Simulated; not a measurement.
# Cs2Sm2Cd2Cu6, r2SCAN: a self-consistent calculation at fixed positions

Program: an electronic-structure code (development build), plane waves with its own PAW datasets. The cell is a known structure type with other elements put in, then strained and with its atoms displaced. It was generated, and needn't be a real material.

## Input

Lengths are in Å, energies in eV and positions fractional. Keys for the starting density, mixing and convergence are left out.

```yaml
crystal:
  lattice:
    - [4.035673, 0.008345, -0.001813]
    - [2.002417, -7.538339, 0.100293]
    - [0.004743, 0.143269, -10.472484]
  atoms:
    - { symbol: Cs, position: [0.250073, 0.498732, 0.258077] }
    - { symbol: Cs, position: [0.780002, 0.500802, 0.754309] }
    - { symbol: Sm, position: [0.515894, 0.002733, 0.506949] }
    - { symbol: Sm, position: [0.468359, 0.006913, 0.00688] }
    - { symbol: Cd, position: [0.95797, 0.080397, 0.24738] }
    - { symbol: Cd, position: [0.023369, 0.921003, 0.748589] }
    - { symbol: Cu, position: [0.553766, 0.85838, 0.25475] }
    - { symbol: Cu, position: [0.446309, 0.138781, 0.751395] }
    - { symbol: Cu, position: [0.867172, 0.249973, 0.449973] }
    - { symbol: Cu, position: [0.14163, 0.747007, 0.961383] }
    - { symbol: Cu, position: [0.129956, 0.743598, 0.542089] }
    - { symbol: Cu, position: [0.854391, 0.265875, 0.05302] }
kpoints:
  mp_grid: { grid: [5, 3, 2], shift: [0.0, 0.0, 0.0] }
magnetization:
  spin_polarized: false
scf:
  occupations: { method: fermi_dirac }
  lower_state_search: standard
hamiltonian:
  pseudopotentials: { kind: paw }
  xc: r2scan
basis:
  ecutwfc: 500
```

## Result

- Free energy: -84196.5841 eV per cell, -7016.3820 eV per atom (its zero depends on the PAW datasets)
- Energy extrapolated to zero smearing: -84196.3688 eV per cell
- Valence electrons: 204
- k-points at the start of the run: 16
- Spin: not polarised

Electrons near each atom are the smooth valence density's integral over a sphere (radii in Å: Cs 1.40, Sm 1.40, Cd 1.40, Cu 1.40). The spheres may overlap, only waves up to 11 Å⁻¹ are summed, and the values aren't ionic charges.

| Atom | Electrons |
|---|---|
| Cs 1 | 6.69 |
| Cs 2 | 6.68 |
| Sm 3 | 13.74 |
| Sm 4 | 13.73 |
| Cd 5 | 18.97 |
| Cd 6 | 18.93 |
| Cu 7 | 18.41 |
| Cu 8 | 18.46 |
| Cu 9 | 18.41 |
| Cu 10 | 18.35 |
| Cu 11 | 18.39 |
| Cu 12 | 18.39 |

Long-wave Fourier components of the smooth valence density, as its integral over the cell times exp(-iG·r), in electrons:

| h k l | d, Å | Re | Im |
|---|---|---|---|
| 0 0 1 | 10.470 | -0.44 | -2.47 |
| 0 1 0 | 7.540 | 66.6 | -0.74 |
| 0 1 -1 | 6.199 | 8.90 | -1.43 |
| 0 1 1 | 6.042 | -11.4 | -0.17 |
| 0 0 2 | 5.235 | 1.76 | -2.00 |
| 0 1 -2 | 4.356 | -18.3 | 3.37 |
| 0 1 2 | 4.247 | -19.6 | 0.41 |
| 1 0 0 | 3.902 | 21.7 | 1.13 |
| 1 1 0 | 3.894 | 27.5 | 1.05 |
| 0 2 0 | 3.770 | -23.5 | -0.21 |
| 1 0 1 | 3.666 | 20.6 | -3.06 |
| 1 1 -1 | 3.658 | 30.3 | -1.08 |
| 1 0 -1 | 3.647 | -23.0 | -2.88 |
| 1 1 1 | 3.643 | -27.9 | -7.01 |

This state isn't known to be the ground state.
